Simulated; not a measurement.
# Ge3Ti4W4, PBE: a self-consistent calculation at fixed positions

Program: an electronic-structure code (development build), plane waves with its own PAW datasets. The cell is a crystal's, with a point defect. It was generated, and needn't be a real material.

## Input

Lengths are in Å, energies in eV and positions fractional. Keys for the starting density, mixing and convergence are left out.

```yaml
crystal:
  lattice:
    - [0.047612, 7.416447, 0.185738]
    - [3.800072, 0.023806, -0.099094]
    - [2.098648, 1.691034, -7.186355]
  atoms:
    - { symbol: Ge, position: [0.058853, 0.138497, 0.727591] }
    - { symbol: Ge, position: [0.433167, 0.849757, 0.27391] }
    - { symbol: Ge, position: [0.923274, 0.852019, 0.279849] }
    - { symbol: Ti, position: [0.244766, 0.999029, 0.999824] }
    - { symbol: Ti, position: [0.757026, 0.987925, 0.998332] }
    - { symbol: Ti, position: [0.005734, 0.494558, 0.994251] }
    - { symbol: Ti, position: [0.494643, 0.502263, 0.001034] }
    - { symbol: W, position: [0.161751, 0.332975, 0.339016] }
    - { symbol: W, position: [0.668756, 0.332891, 0.332385] }
    - { symbol: W, position: [0.327206, 0.683211, 0.664949] }
    - { symbol: W, position: [0.830467, 0.671086, 0.665913] }
kpoints:
  mp_grid: { grid: [3, 5, 3], shift: [0.0, 0.5, 0.0] }
magnetization:
  spin_polarized: false
scf:
  occupations: { method: fermi_dirac }
  lower_state_search: "off"
hamiltonian:
  pseudopotentials: { kind: paw }
  xc: pbe
basis:
  ecutwfc: 420
```

## Result

- Free energy: -64418.3434 eV per cell, -5856.2130 eV per atom (its zero depends on the PAW datasets)
- Energy extrapolated to zero smearing: -64418.1516 eV per cell
- Valence electrons: 146
- k-points at the start of the run: 23
- Spin: not polarised

Electrons near each atom are the smooth valence density's integral over a sphere (radii in Å: Ge 1.40, Ti 1.40, W 1.40). The spheres may overlap, only waves up to 11 Å⁻¹ are summed, and the values aren't ionic charges.

| Atom | Electrons |
|---|---|
| Ge 1 | 13.40 |
| Ge 2 | 13.34 |
| Ge 3 | 13.37 |
| Ti 4 | 11.13 |
| Ti 5 | 11.08 |
| Ti 6 | 11.19 |
| Ti 7 | 10.97 |
| W 8 | 12.15 |
| W 9 | 12.18 |
| W 10 | 11.99 |
| W 11 | 12.07 |

Long-wave Fourier components of the smooth valence density, as its integral over the cell times exp(-iG·r), in electrons:

| h k l | d, Å | Re | Im |
|---|---|---|---|
| 1 0 0 | 7.262 | 13.2 | -4.55 |
| 0 0 1 | 7.169 | 12.1 | -12.1 |
| 1 0 1 | 5.720 | 3.80 | 12.1 |
| 1 0 -1 | 4.649 | -6.74 | -11.6 |
| 0 1 1 | 3.718 | 3.43 | -6.37 |
| 2 0 0 | 3.631 | 2.86 | 8.94 |
| 0 1 0 | 3.623 | 2.86 | 10.0 |
| 0 0 2 | 3.585 | -13.8 | 4.77 |
| 2 0 1 | 3.544 | 3.69 | -7.10 |
| 1 0 2 | 3.512 | -9.80 | 0.85 |
| 1 1 1 | 3.385 | 9.52 | 4.78 |
| 1 -1 0 | 3.309 | 9.48 | 6.14 |
| 1 -1 -1 | 3.239 | 3.64 | -7.82 |
| 1 1 0 | 3.178 | 2.80 | -9.93 |

This state isn't known to be the ground state.
